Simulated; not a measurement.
# Si4Bi4, PBE with spin-orbit coupling: a self-consistent calculation at fixed positions

Program: an electronic-structure code (development build), plane waves with its own PAW datasets. The cell is a known structure type with other elements put in, at an estimated volume, with no exact symmetry. It was generated, and needn't be a real material.

## Input

Lengths are in Å, energies in eV and positions fractional. Keys for the starting density, mixing and convergence are left out.

```yaml
crystal:
  lattice:
    - [8.19072314, -0.01706916, 0.06004808]
    - [-0.00827766, 3.89527294, 0.00689137]
    - [0.04334952, 0.01025893, 5.9327897]
  atoms:
    - { symbol: Si, position: [0.033992, 0.329397, 0.588409] }
    - { symbol: Si, position: [0.440621, 0.745856, 0.099478] }
    - { symbol: Si, position: [0.506695, 0.269537, 0.857567] }
    - { symbol: Si, position: [0.975862, 0.770948, 0.417028] }
    - { symbol: Bi, position: [0.186264, 0.25506, 0.081449] }
    - { symbol: Bi, position: [0.321437, 0.79377, 0.634305] }
    - { symbol: Bi, position: [0.694581, 0.295905, 0.357332] }
    - { symbol: Bi, position: [0.810393, 0.788492, 0.875792] }
kpoints:
  mp_grid: { grid: [3, 5, 3], shift: [0.5, 0.0, 0.5] }
magnetization:
  noncollinear: true
  spin_orbit: true
scf:
  occupations: { method: fermi_dirac }
hamiltonian:
  pseudopotentials: { kind: paw_fr }
  xc: pbe
basis:
  ecutwfc: 420
```

## Result

- Free energy: -52292.2168 eV per cell, -6536.5271 eV per atom (its zero depends on the PAW datasets)
- Energy extrapolated to zero smearing: -52292.1388 eV per cell
- Valence electrons: 76
- k-points at the start of the run: 23
- Spin: spinor wavefunctions, with every site's spin moment under 0.01 μB

Electrons near each atom are the smooth valence density's integral over a sphere (radii in Å: Si 1.40, Bi 1.40). The spheres may overlap, only waves up to 11 Å⁻¹ are summed, and the values aren't ionic charges.

| Atom | Electrons |
|---|---|
| Si 1 | 3.51 |
| Si 2 | 3.27 |
| Si 3 | 3.30 |
| Si 4 | 3.50 |
| Bi 5 | 12.86 |
| Bi 6 | 12.90 |
| Bi 7 | 12.80 |
| Bi 8 | 12.79 |

Long-wave Fourier components of the smooth valence density, as its integral over the cell times exp(-iG·r), in electrons:

| h k l | d, Å | Re | Im |
|---|---|---|---|
| 1 0 0 | 8.190 | -0.07 | -0.65 |
| 0 0 1 | 5.932 | 2.82 | 2.88 |
| 1 0 1 | 4.838 | 8.35 | -2.41 |
| 1 0 -1 | 4.771 | 1.79 | -1.63 |
| 2 0 0 | 4.095 | -21.7 | 2.10 |
| 0 1 0 | 3.895 | 0.99 | -0.01 |
| 1 -1 0 | 3.523 | 0.56 | -1.39 |
| 1 1 0 | 3.512 | -0.20 | -3.01 |
| 2 0 1 | 3.393 | -18.5 | -1.23 |
| 2 0 -1 | 3.347 | 13.2 | -1.60 |
| 0 1 1 | 3.261 | -18.2 | 2.88 |
| 0 1 -1 | 3.251 | 21.1 | -6.54 |
| 1 1 1 | 3.035 | -19.7 | 0.46 |
| 1 -1 1 | 3.034 | 19.0 | 5.49 |

This state isn't known to be the ground state.
